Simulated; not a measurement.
# C6N2H8, PBE: a self-consistent calculation at fixed positions

Program: an electronic-structure code (development build), plane waves with its own PAW datasets. The system is an isolated atom, molecule or cluster in a periodic box.

## Input

Lengths are in Å, energies in eV and positions fractional. Keys for the starting density, mixing and convergence are left out.

```yaml
crystal:
  lattice:
    - [15.30228, 0.0, 0.0]
    - [0.0, 15.742248, 0.0]
    - [0.0, 0.0, 16.730804]
  atoms:
    - { symbol: C, position: [0.552113232, 0.58516214, 0.559424903] }
    - { symbol: "N", position: [0.600849757, 0.625933936, 0.50284876] }
    - { symbol: C, position: [0.591810427, 0.608345794, 0.424715296] }
    - { symbol: C, position: [0.529798749, 0.545476715, 0.399141177] }
    - { symbol: C, position: [0.480090524, 0.502557762, 0.460105298] }
    - { symbol: C, position: [0.490531892, 0.524587057, 0.538158658] }
    - { symbol: C, position: [0.436740797, 0.479307915, 0.601639273] }
    - { symbol: "N", position: [0.451491639, 0.386727561, 0.594588382] }
    - { symbol: H, position: [0.560593949, 0.603315133, 0.621767273] }
    - { symbol: H, position: [0.630136922, 0.640473936, 0.380673826] }
    - { symbol: H, position: [0.525212804, 0.531166381, 0.338283116] }
    - { symbol: H, position: [0.433581751, 0.455001126, 0.442140431] }
    - { symbol: H, position: [0.369863078, 0.495838564, 0.596581525] }
    - { symbol: H, position: [0.45811053, 0.499870235, 0.661716884] }
    - { symbol: H, position: [0.421575586, 0.359526064, 0.645902623] }
    - { symbol: H, position: [0.515068611, 0.375608498, 0.600511977] }
kpoints:
  mp_grid: { grid: [1, 1, 1], shift: [0.0, 0.0, 0.0] }
magnetization:
  spin_polarized: false
scf:
  occupations: { method: fixed }
  lower_state_search: "off"
hamiltonian:
  pseudopotentials: { kind: paw }
  xc: pbe
basis:
  ecutwfc: 420
```

## Result

- Free energy: -2400.6814 eV per cell, -150.0426 eV per atom (its zero depends on the PAW datasets)
- Valence electrons: 42
- k-points at the start of the run: 1
- Spin: not polarised

Electrons near each atom are the smooth valence density's integral over a sphere (radii in Å: C 1.06, N 1.02, H 0.66). The spheres may overlap, only waves up to 11 Å⁻¹ are summed, and the values aren't ionic charges.

| Atom | Electrons |
|---|---|
| C 1 | 4.78 |
| N 2 | 5.41 |
| C 3 | 4.76 |
| C 4 | 4.59 |
| C 5 | 4.68 |
| C 6 | 4.82 |
| C 7 | 4.73 |
| N 8 | 5.42 |
| H 9 | 0.88 |
| H 10 | 0.90 |
| H 11 | 0.93 |
| H 12 | 0.89 |
| H 13 | 0.92 |
| H 14 | 0.88 |
| H 15 | 0.89 |
| H 16 | 1.02 |

Long-wave Fourier components of the smooth valence density, as its integral over the cell times exp(-iG·r), in electrons:

| h k l | d, Å | Re | Im |
|---|---|---|---|
| 0 0 1 | 16.731 | -35.8 | 4.01 |
| 0 1 0 | 15.742 | -35.6 | 5.88 |
| 1 0 0 | 15.302 | -37.8 | 2.89 |
| 0 1 1 | 11.465 | 34.3 | -8.98 |
| 0 1 -1 | 11.465 | 26.3 | -2.55 |
| 1 0 1 | 11.292 | 35.8 | -6.80 |
| 1 0 -1 | 11.292 | 28.6 | 0.76 |
| 1 1 0 | 10.973 | 25.6 | -6.04 |
| 1 -1 0 | 10.973 | 38.8 | 3.08 |
| 1 1 1 | 9.175 | -28.2 | 8.95 |
| 1 1 -1 | 9.175 | -15.2 | 3.43 |
| 1 -1 1 | 9.175 | -32.6 | 0.29 |
| 1 -1 -1 | 9.175 | -33.7 | -6.01 |
| 0 0 2 | 8.365 | 20.8 | -6.06 |

This state isn't known to be the ground state.
